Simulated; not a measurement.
# Pb2Ni3S2, r2SCAN: a self-consistent calculation at fixed positions

Program: an electronic-structure code (development build), plane waves with its own PAW datasets. The cell is strained, with displaced atoms. It was generated, and needn't be a real material.

## Input

Lengths are in Å, energies in eV and positions fractional. Keys for the starting density, mixing and convergence are left out.

```yaml
crystal:
  lattice:
    - [2.727321, -1.540226, -4.503132]
    - [0.036356, 3.134793, -4.500078]
    - [2.74317, 1.591356, 4.49476]
  atoms:
    - { symbol: Pb, position: [0.056805, 0.038447, 0.044879] }
    - { symbol: Pb, position: [0.524501, 0.473846, 0.481154] }
    - { symbol: Ni, position: [0.45827, 0.004188, 0.486667] }
    - { symbol: Ni, position: [0.964966, 0.565198, 0.570863] }
    - { symbol: Ni, position: [0.965048, 0.012543, 0.465918] }
    - { symbol: S, position: [0.32703, 0.236276, 0.821435] }
    - { symbol: S, position: [0.693131, 0.709811, 0.099866] }
kpoints:
  mp_grid: { grid: [4, 4, 4], shift: [0.0, 0.5, 0.0] }
magnetization:
  spin_polarized: false
scf:
  occupations: { method: fermi_dirac }
  lower_state_search: "off"
hamiltonian:
  pseudopotentials: { kind: paw }
  xc: r2scan
basis:
  ecutwfc: 500
```

## Result

- Free energy: -43189.3878 eV per cell, -6169.9125 eV per atom (its zero depends on the PAW datasets)
- Energy extrapolated to zero smearing: -43189.3339 eV per cell
- Valence electrons: 94
- k-points at the start of the run: 32
- Spin: not polarised

Electrons near each atom are the smooth valence density's integral over a sphere (radii in Å: Pb 1.40, Ni 1.38, S 1.32). The spheres may overlap, only waves up to 11 Å⁻¹ are summed, and the values aren't ionic charges.

| Atom | Electrons |
|---|---|
| Pb 1 | 12.14 |
| Pb 2 | 12.17 |
| Ni 3 | 18.49 |
| Ni 4 | 17.79 |
| Ni 5 | 17.89 |
| S 6 | 5.84 |
| S 7 | 5.38 |

Long-wave Fourier components of the smooth valence density, as its integral over the cell times exp(-iG·r), in electrons:

| h k l | d, Å | Re | Im |
|---|---|---|---|
| 1 1 -1 | 4.499 | 13.1 | 5.70 |
| 0 0 1 | 4.491 | -40.5 | -0.61 |
| 0 1 0 | 4.439 | 16.1 | 0.42 |
| 1 0 0 | 4.433 | 11.6 | 1.01 |
| 1 1 0 | 3.899 | -3.91 | -4.41 |
| 1 0 -1 | 3.856 | -0.54 | -7.75 |
| 0 1 -1 | 3.847 | -1.74 | 7.85 |
| 1 1 -2 | 2.751 | 5.50 | -16.0 |
| 2 1 -1 | 2.742 | 2.74 | -8.06 |
| 1 2 -1 | 2.742 | 3.98 | 2.54 |
| 0 1 1 | 2.741 | -2.21 | -12.5 |
| 1 0 1 | 2.735 | 1.78 | -2.04 |
| 1 -1 0 | 2.697 | 6.26 | -11.3 |
| 2 2 -1 | 2.352 | -37.7 | -10.0 |

This state isn't known to be the ground state.
